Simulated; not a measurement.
# Cr2As2, LDA +U: a self-consistent calculation at fixed positions

Program: an electronic-structure code (development build), plane waves with its own PAW datasets. The cell is a known structure type with other elements put in, at an estimated volume. It was generated, and needn't be a real material.

## Input

Lengths are in Å, energies in eV and positions fractional. Keys for the starting density, mixing and convergence are left out.

```yaml
crystal:
  lattice:
    - [5.2056441, 2.60282205, 2.60282205]
    - [2.60282205, 5.2056441, 2.60282205]
    - [2.60282205, 2.60282205, 5.2056441]
  atoms:
    - { symbol: Cr, position: [0.0, 0.0, 0.0], spin: 3.0 }
    - { symbol: Cr, position: [0.5, 0.5, 0.5], spin: -3.0 }
    - { symbol: As, position: [0.25, 0.25, 0.25] }
    - { symbol: As, position: [0.75, 0.75, 0.75] }
kpoints:
  mp_grid: { grid: [6, 6, 6], shift: [0.0, 0.0, 0.0] }
magnetization:
  spin_polarized: true
scf:
  occupations: { method: fermi_dirac, width: 0.0273 }
hamiltonian:
  pseudopotentials: { kind: paw }
  xc: lda
  hubbard:
    projectors: all-electron-ortho-atomic
    sites: [{ species: Cr, l: d, u_eff: 4.93 }]
basis:
  ecutwfc: 420
```

## Result

- Free energy: -16187.1374 eV per cell, -4046.7843 eV per atom (its zero depends on the PAW datasets)
- Energy extrapolated to zero smearing: -16187.1350 eV per cell
- Valence electrons: 58
- k-points at the start of the run: 32
- Spin: collinear
- Total spin moment of the cell: about 0.0 μB

Electrons near each atom are the smooth valence density's integral over a sphere (radii in Å: Cr 1.40, As 1.40). The spheres may overlap, only waves up to 11 Å⁻¹ are summed, and the values aren't ionic charges. The spin moments are the program's own, from other spheres that don't overlap.

| Atom | Electrons | Spin moment, μB |
|---|---|---|
| Cr 1 | 13.19 | 3.64 |
| Cr 2 | 13.19 | -3.64 |
| As 3 | 14.24 | 0.00 |
| As 4 | 14.24 | 0.00 |

Long-wave Fourier components of the smooth valence density, as the integral over the cell of the density times exp(-iG·r), in electrons:

| h k l | d, Å | Re | Im |
|---|---|---|---|
| 0 1 1 | 3.006 | -1.40 | 0.00 |
| 1 0 1 | 3.006 | -1.40 | 0.00 |
| 1 1 0 | 3.006 | -1.40 | 0.00 |
| 2 2 2 | 3.006 | -1.38 | 0.00 |
| 1 1 2 | 2.603 | 35.1 | 0.00 |
| 1 2 1 | 2.603 | 35.1 | 0.00 |
| 2 1 1 | 2.603 | 35.1 | 0.00 |
| 2 3 3 | 1.841 | 25.3 | 0.00 |
| 3 2 3 | 1.841 | 25.3 | 0.00 |
| 0 1 -1 | 1.841 | 25.2 | 0.00 |
| 1 0 -1 | 1.841 | 25.2 | 0.00 |
| 1 -1 0 | 1.841 | 25.2 | 0.00 |
| 3 3 2 | 1.841 | 25.3 | 0.00 |
| 2 3 1 | 1.570 | -1.01 | 0.00 |

This state isn't known to be the ground state.
